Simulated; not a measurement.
# Cd2Sb4Se6Ru4, r2SCAN: a self-consistent calculation at fixed positions

Program: an electronic-structure code (development build), plane waves with its own PAW datasets. The cell is disordered. It was generated, and needn't be a real material.

## Input

Lengths are in Å, energies in eV and positions fractional. Keys for the starting density, mixing and convergence are left out.

```yaml
crystal:
  lattice:
    - [8.082705, 1.520692, 0.848449]
    - [0.04503, 7.858601, -0.760747]
    - [1.305396, -0.177287, 6.731085]
  atoms:
    - { symbol: Cd, position: [0.241906, 0.562717, 0.272699] }
    - { symbol: Cd, position: [0.729536, 0.834278, 0.533111] }
    - { symbol: Sb, position: [0.515418, 0.330743, 0.767747] }
    - { symbol: Sb, position: [0.256831, 0.222647, 0.560941] }
    - { symbol: Sb, position: [0.433989, 0.8637, 0.293543] }
    - { symbol: Sb, position: [0.579453, 0.521787, 0.405306] }
    - { symbol: Se, position: [0.249246, 0.123778, 0.962221] }
    - { symbol: Se, position: [0.171721, 0.555508, 0.870642] }
    - { symbol: Se, position: [0.44869, 0.713097, 0.8744] }
    - { symbol: Se, position: [0.658029, 0.138527, 0.331217] }
    - { symbol: Se, position: [0.593498, 0.035424, 0.961325] }
    - { symbol: Se, position: [0.088784, 0.883824, 0.700907] }
    - { symbol: Ru, position: [0.885417, 0.307849, 0.03084] }
    - { symbol: Ru, position: [0.80308, 0.678838, 0.909217] }
    - { symbol: Ru, position: [0.018291, 0.899059, 0.156515] }
    - { symbol: Ru, position: [0.894507, 0.310272, 0.501121] }
kpoints:
  mp_grid: { grid: [3, 3, 3], shift: [0.0, 0.5, 0.0] }
magnetization:
  spin_polarized: false
scf:
  occupations: { method: cold, width: 0.1423 }
  lower_state_search: "off"
hamiltonian:
  pseudopotentials: { kind: paw }
  xc: r2scan
basis:
  ecutwfc: 500
```

## Result

- Free energy: -98947.7715 eV per cell, -6184.2357 eV per atom (its zero depends on the PAW datasets)
- Energy extrapolated to zero smearing: -98947.7696 eV per cell
- Valence electrons: 260
- k-points at the start of the run: 14
- Spin: not polarised

Electrons near each atom are the smooth valence density's integral over a sphere (radii in Å: Cd 1.40, Sb 1.40, Se 1.40, Ru 1.40). The spheres may overlap, only waves up to 11 Å⁻¹ are summed, and the values aren't ionic charges.

| Atom | Electrons |
|---|---|
| Cd 1 | 18.53 |
| Cd 2 | 18.56 |
| Sb 3 | 12.93 |
| Sb 4 | 12.89 |
| Sb 5 | 12.92 |
| Sb 6 | 12.97 |
| Se 7 | 14.79 |
| Se 8 | 14.83 |
| Se 9 | 14.86 |
| Se 10 | 14.87 |
| Se 11 | 14.88 |
| Se 12 | 14.69 |
| Ru 13 | 14.51 |
| Ru 14 | 14.53 |
| Ru 15 | 14.53 |
| Ru 16 | 14.55 |

Long-wave Fourier components of the smooth valence density, as its integral over the cell times exp(-iG·r), in electrons:

| h k l | d, Å | Re | Im |
|---|---|---|---|
| 1 0 0 | 7.733 | -12.6 | -0.29 |
| 0 1 0 | 7.642 | 6.67 | 9.10 |
| 0 0 1 | 6.473 | 11.3 | 5.98 |
| 1 1 0 | 6.166 | 1.61 | 9.87 |
| 1 0 1 | 5.957 | 13.7 | -14.3 |
| 0 1 -1 | 5.445 | 6.36 | 11.9 |
| 1 -1 0 | 4.915 | -5.24 | 14.0 |
| 1 1 1 | 4.713 | -3.50 | -17.2 |
| 1 -1 1 | 4.684 | 3.71 | 20.3 |
| 0 1 1 | 4.552 | 1.93 | 4.06 |
| 1 0 -1 | 4.344 | 1.60 | -19.4 |
| 1 1 -1 | 4.252 | -7.19 | 15.6 |
| 2 0 1 | 3.894 | 19.2 | 12.3 |
| 2 0 0 | 3.866 | -15.4 | -17.3 |

This state isn't known to be the ground state.
